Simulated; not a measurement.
# Zr6In2, a composed functional: a self-consistent calculation at fixed positions

Program: an electronic-structure code (development build), plane waves with its own PAW datasets. The cell is a known structure type with other elements put in, at an estimated volume, with no exact symmetry. It was generated, and needn't be a real material.

## Input

Lengths are in Å, energies in eV and positions fractional. Keys for the starting density, mixing and convergence are left out.

```yaml
crystal:
  lattice:
    - [8.61704891, -0.02972328, -0.03927353]
    - [-0.01486213, 4.37460862, 0.0016316]
    - [-0.01963677, 0.0016316, 4.32150573]
  atoms:
    - { symbol: Zr, position: [0.993187, 0.541992, 0.503683] }
    - { symbol: Zr, position: [0.4991, 0.494838, 0.503964] }
    - { symbol: Zr, position: [0.249932, 0.011713, 0.506585] }
    - { symbol: Zr, position: [0.750771, 0.999244, 0.517343] }
    - { symbol: Zr, position: [0.247526, 0.500547, 0.015249] }
    - { symbol: Zr, position: [0.748445, 0.49545, 0.988737] }
    - { symbol: In, position: [0.991634, 0.999159, 0.013965] }
    - { symbol: In, position: [0.508154, 0.99105, 0.983524] }
kpoints:
  mp_grid: { grid: [2, 4, 4], shift: [0.5, 0.0, 0.5] }
magnetization:
  spin_polarized: false
scf:
  occupations: { method: fermi_dirac, width: 0.0165 }
  lower_state_search: "off"
hamiltonian:
  pseudopotentials: { kind: paw }
  xc: { exchange: r2scan, correlation: pbe }
basis:
  ecutwfc: 500
```

## Result

- Free energy: -36391.2276 eV per cell, -4548.9034 eV per atom (its zero depends on the PAW datasets)
- Energy extrapolated to zero smearing: -36391.2246 eV per cell
- Valence electrons: 98
- k-points at the start of the run: 16
- Spin: not polarised

Electrons near each atom are the smooth valence density's integral over a sphere (radii in Å: Zr 1.40, In 1.40). The spheres may overlap, only waves up to 11 Å⁻¹ are summed, and the values aren't ionic charges.

| Atom | Electrons |
|---|---|
| Zr 1 | 10.21 |
| Zr 2 | 10.19 |
| Zr 3 | 10.16 |
| Zr 4 | 10.24 |
| Zr 5 | 10.15 |
| Zr 6 | 10.23 |
| In 7 | 11.81 |
| In 8 | 11.80 |

Long-wave Fourier components of the smooth valence density, as its integral over the cell times exp(-iG·r), in electrons:

| h k l | d, Å | Re | Im |
|---|---|---|---|
| 1 0 0 | 8.617 | 0.11 | 1.66 |
| 0 1 0 | 4.375 | 3.15 | 1.76 |
| 0 0 1 | 4.321 | 2.81 | 1.63 |
| 2 0 0 | 4.308 | 2.77 | 0.50 |
| 1 -1 0 | 3.912 | 0.76 | -1.11 |
| 1 1 0 | 3.890 | -0.19 | 2.50 |
| 1 0 -1 | 3.877 | 1.82 | 2.52 |
| 1 0 1 | 3.849 | -1.78 | -1.08 |
| 2 -1 0 | 3.080 | 3.73 | -2.62 |
| 0 1 1 | 3.075 | 3.24 | 0.23 |
| 0 1 -1 | 3.073 | 3.32 | -1.54 |
| 2 0 -1 | 3.065 | 3.23 | -0.57 |
| 2 1 0 | 3.059 | 3.53 | 2.22 |
| 2 0 1 | 3.037 | 3.48 | -1.27 |

This state isn't known to be the ground state.
